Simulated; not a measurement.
# La2S2F2, a composed functional: a self-consistent calculation at fixed positions

Program: an electronic-structure code (development build), plane waves with its own PAW datasets. The cell is strained, with displaced atoms. It was generated, and needn't be a real material.

## Input

Lengths are in Å, energies in eV and positions fractional. Keys for the starting density, mixing and convergence are left out.

```yaml
crystal:
  lattice:
    - [4.084913, 0.033987, -0.028246]
    - [0.033987, 4.145512, 0.000803]
    - [-0.048924, 0.001391, 7.102508]
  atoms:
    - { symbol: La, position: [0.229832, 0.208115, 0.239841] }
    - { symbol: La, position: [0.730252, 0.766697, 0.766283] }
    - { symbol: S, position: [0.250397, 0.251461, 0.662163] }
    - { symbol: S, position: [0.806036, 0.705906, 0.345578] }
    - { symbol: F, position: [0.717844, 0.315256, 0.987079] }
    - { symbol: F, position: [0.282338, 0.733991, 0.998359] }
kpoints:
  mp_grid: { grid: [5, 4, 3], shift: [0.0, 0.0, 0.5] }
magnetization:
  spin_polarized: false
scf:
  occupations: { method: cold, width: 0.0742 }
  lower_state_search: "off"
hamiltonian:
  pseudopotentials: { kind: paw }
  xc: { exchange: r2scan, correlation: pbe }
basis:
  ecutwfc: 500
```

## Result

- Free energy: -15973.8761 eV per cell, -2662.3127 eV per atom (its zero depends on the PAW datasets)
- Energy extrapolated to zero smearing: -15973.8761 eV per cell
- Valence electrons: 48
- k-points at the start of the run: 31
- Spin: not polarised

Electrons near each atom are the smooth valence density's integral over a sphere (radii in Å: La 1.40, S 1.32, F 0.96). The spheres may overlap, only waves up to 11 Å⁻¹ are summed, and the values aren't ionic charges.

| Atom | Electrons |
|---|---|
| La 1 | 8.04 |
| La 2 | 8.05 |
| S 3 | 5.44 |
| S 4 | 5.45 |
| F 5 | 6.75 |
| F 6 | 6.75 |

Long-wave Fourier components of the smooth valence density, as its integral over the cell times exp(-iG·r), in electrons:

| h k l | d, Å | Re | Im |
|---|---|---|---|
| 0 0 1 | 7.102 | 9.12 | 0.77 |
| 0 1 0 | 4.145 | -2.07 | 0.51 |
| 1 0 0 | 4.084 | -1.10 | -0.26 |
| 0 1 1 | 3.581 | -6.11 | 0.43 |
| 0 1 -1 | 3.579 | 1.48 | 0.85 |
| 1 0 -1 | 3.562 | 1.66 | 2.59 |
| 0 0 2 | 3.551 | -1.00 | 1.61 |
| 1 0 1 | 3.520 | -7.83 | -2.22 |
| 1 1 0 | 2.934 | -1.79 | -2.99 |
| 1 -1 0 | 2.885 | 2.24 | -2.67 |
| 1 1 -1 | 2.720 | 13.2 | -2.02 |
| 1 1 1 | 2.702 | 11.2 | -1.67 |
| 1 0 -2 | 2.698 | 3.22 | -0.22 |
| 0 1 2 | 2.697 | -7.83 | -0.32 |

This state isn't known to be the ground state.
